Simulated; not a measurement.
# O2Pa2Br6, a composed functional: a self-consistent calculation at fixed positions

Program: an electronic-structure code (development build), plane waves with its own PAW datasets. The cell matches entry 2106490 of the Crystallography Open Database, at 1.043 times its volume per atom.

## Input

Lengths are in Å, energies in eV and positions fractional. Keys for the starting density, mixing and convergence are left out.

```yaml
crystal:
  lattice:
    - [0.0, 3.925983, 0.0]
    - [8.5756, -1.962991, 0.0]
    - [3.800526, 0.0, -8.670185]
  atoms:
    - { symbol: O, position: [0.731, 0.462, 0.579] }
    - { symbol: O, position: [0.269, 0.538, 0.421] }
    - { symbol: Pa, position: [0.196, 0.392, 0.6849] }
    - { symbol: Pa, position: [0.804, 0.608, 0.3151] }
    - { symbol: Br, position: [0.33, 0.66, 0.7505] }
    - { symbol: Br, position: [0.67, 0.34, 0.2495] }
    - { symbol: Br, position: [0.6169, 0.2338, 0.9341] }
    - { symbol: Br, position: [0.3831, 0.7662, 0.0659] }
    - { symbol: Br, position: [0.0479, 0.0958, 0.6497] }
    - { symbol: Br, position: [0.9521, 0.9042, 0.3503] }
kpoints:
  mp_grid: { grid: [5, 3, 2], shift: [0.0, 0.0, 0.0] }
magnetization:
  spin_polarized: false
scf:
  occupations: { method: cold, width: 0.0151 }
  lower_state_search: "off"
hamiltonian:
  pseudopotentials: { kind: paw }
  xc:
    exchange: { pbe: { weight: 1.0, kappa: 0.501, mu: 0.2299 } }
    correlation: lda
basis:
  ecutwfc: 420
```

## Result

- Free energy: -45598.1082 eV per cell, -4559.8108 eV per atom (its zero depends on the PAW datasets)
- Energy extrapolated to zero smearing: -45598.1082 eV per cell
- Valence electrons: 80
- k-points at the start of the run: 16
- Spin: not polarised

Electrons near each atom are the smooth valence density's integral over a sphere (radii in Å: O 0.95, Pa 1.40, Br 1.40). The spheres may overlap, only waves up to 11 Å⁻¹ are summed, and the values aren't ionic charges.

| Atom | Electrons |
|---|---|
| O 1 | 5.82 |
| O 2 | 5.82 |
| Pa 3 | 9.81 |
| Pa 4 | 9.81 |
| Br 5 | 6.13 |
| Br 6 | 6.13 |
| Br 7 | 6.10 |
| Br 8 | 6.10 |
| Br 9 | 6.09 |
| Br 10 | 6.09 |

Long-wave Fourier components of the smooth valence density, as its integral over the cell times exp(-iG·r), in electrons:

| h k l | d, Å | Re | Im |
|---|---|---|---|
| 0 0 1 | 8.670 | -15.0 | 0.00 |
| 0 1 0 | 7.854 | -23.2 | 0.00 |
| 0 1 1 | 7.512 | 25.2 | 0.00 |
| 0 1 -1 | 4.920 | -0.62 | 0.00 |
| 0 1 2 | 4.671 | -1.38 | 0.00 |
| 0 0 2 | 4.335 | -10.4 | 0.00 |
| 0 2 1 | 4.281 | -19.0 | 0.00 |
| 0 2 0 | 3.927 | 3.31 | 0.00 |
| 1 0 0 | 3.809 | 0.98 | 0.00 |
| 1 -1 0 | 3.809 | 0.98 | 0.00 |
| 0 2 2 | 3.756 | 7.33 | 0.00 |
| 1 -1 -1 | 3.619 | 2.36 | 0.00 |
| 1 0 1 | 3.619 | 2.36 | 0.00 |
| 1 0 -1 | 3.369 | -20.1 | 0.00 |

This state isn't known to be the ground state.
